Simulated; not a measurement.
# Ni2O6La2, r2SCAN +U: a self-consistent calculation at fixed positions

Program: an electronic-structure code (development build), plane waves with its own PAW datasets. The cell is a known structure type with other elements put in, at an estimated volume. It was generated, and needn't be a real material.

## Input

Lengths are in Å, energies in eV and positions fractional. Keys for the starting density, mixing and convergence are left out.

```yaml
crystal:
  lattice:
    - [3.88514034, 0.0, 0.0]
    - [0.0, 3.88514034, 0.0]
    - [0.0, 0.0, 7.77028068]
  atoms:
    - { symbol: Ni, position: [0.0, 0.0, 0.0], spin: 3.0 }
    - { symbol: Ni, position: [0.0, 0.0, 0.5], spin: 3.0 }
    - { symbol: O, position: [0.5, 0.0, 0.0] }
    - { symbol: O, position: [0.5, 0.0, 0.5] }
    - { symbol: O, position: [0.0, 0.5, 0.0] }
    - { symbol: O, position: [0.0, 0.5, 0.5] }
    - { symbol: O, position: [0.0, 0.0, 0.25] }
    - { symbol: O, position: [0.0, 0.0, 0.75] }
    - { symbol: La, position: [0.5, 0.5, 0.25] }
    - { symbol: La, position: [0.5, 0.5, 0.75] }
kpoints:
  mp_grid: { grid: [5, 5, 3], shift: [0.0, 0.0, 0.5] }
magnetization:
  spin_polarized: true
scf:
  occupations: { method: gaussian, width: 0.0166 }
hamiltonian:
  pseudopotentials: { kind: paw }
  xc: r2scan
  hubbard:
    projectors: all-electron-ortho-atomic
    sites: [{ species: Ni, l: d, u_eff: 6.41 }]
basis:
  ecutwfc: 500
```

## Result

- Free energy: -27636.4834 eV per cell, -2763.6483 eV per atom (its zero depends on the PAW datasets)
- Energy extrapolated to zero smearing: -27636.4832 eV per cell
- Valence electrons: 94
- k-points at the start of the run: 12
- Spin: collinear
- Total spin moment of the cell: about 2.0 μB

Electrons near each atom are the smooth valence density's integral over a sphere (radii in Å: Ni 1.38, O 0.95, La 1.40). The spheres may overlap, only waves up to 11 Å⁻¹ are summed, and the values aren't ionic charges. The spin moments are the program's own, from other spheres that don't overlap.

| Atom | Electrons | Spin moment, μB |
|---|---|---|
| Ni 1 | 18.45 | 1.47 |
| Ni 2 | 18.45 | 1.47 |
| O 3 | 5.70 | -0.17 |
| O 4 | 5.70 | -0.17 |
| O 5 | 5.70 | -0.17 |
| O 6 | 5.70 | -0.17 |
| O 7 | 5.70 | -0.19 |
| O 8 | 5.70 | -0.19 |
| La 9 | 8.04 | 0.01 |
| La 10 | 8.04 | 0.01 |

Long-wave Fourier components of the smooth valence density, as its integral over the cell times exp(-iG·r), in electrons:

| h k l | d, Å | Re | Im |
|---|---|---|---|
| 0 0 2 | 3.885 | 28.5 | 0.00 |
| 0 1 0 | 3.885 | 28.5 | 0.00 |
| 1 0 0 | 3.885 | 28.5 | 0.00 |
| 0 1 2 | 2.747 | 23.9 | 0.00 |
| 0 1 -2 | 2.747 | 23.9 | 0.00 |
| 1 0 2 | 2.747 | 23.9 | 0.00 |
| 1 0 -2 | 2.747 | 23.9 | 0.00 |
| 1 1 0 | 2.747 | 23.9 | 0.00 |
| 1 -1 0 | 2.747 | 23.9 | 0.00 |
| 1 1 2 | 2.243 | -2.50 | 0.00 |
| 1 1 -2 | 2.243 | -2.50 | 0.00 |
| 1 -1 2 | 2.243 | -2.50 | 0.00 |
| 1 -1 -2 | 2.243 | -2.50 | 0.00 |
| 0 0 4 | 1.943 | 40.2 | 0.00 |

This state isn't known to be the ground state.
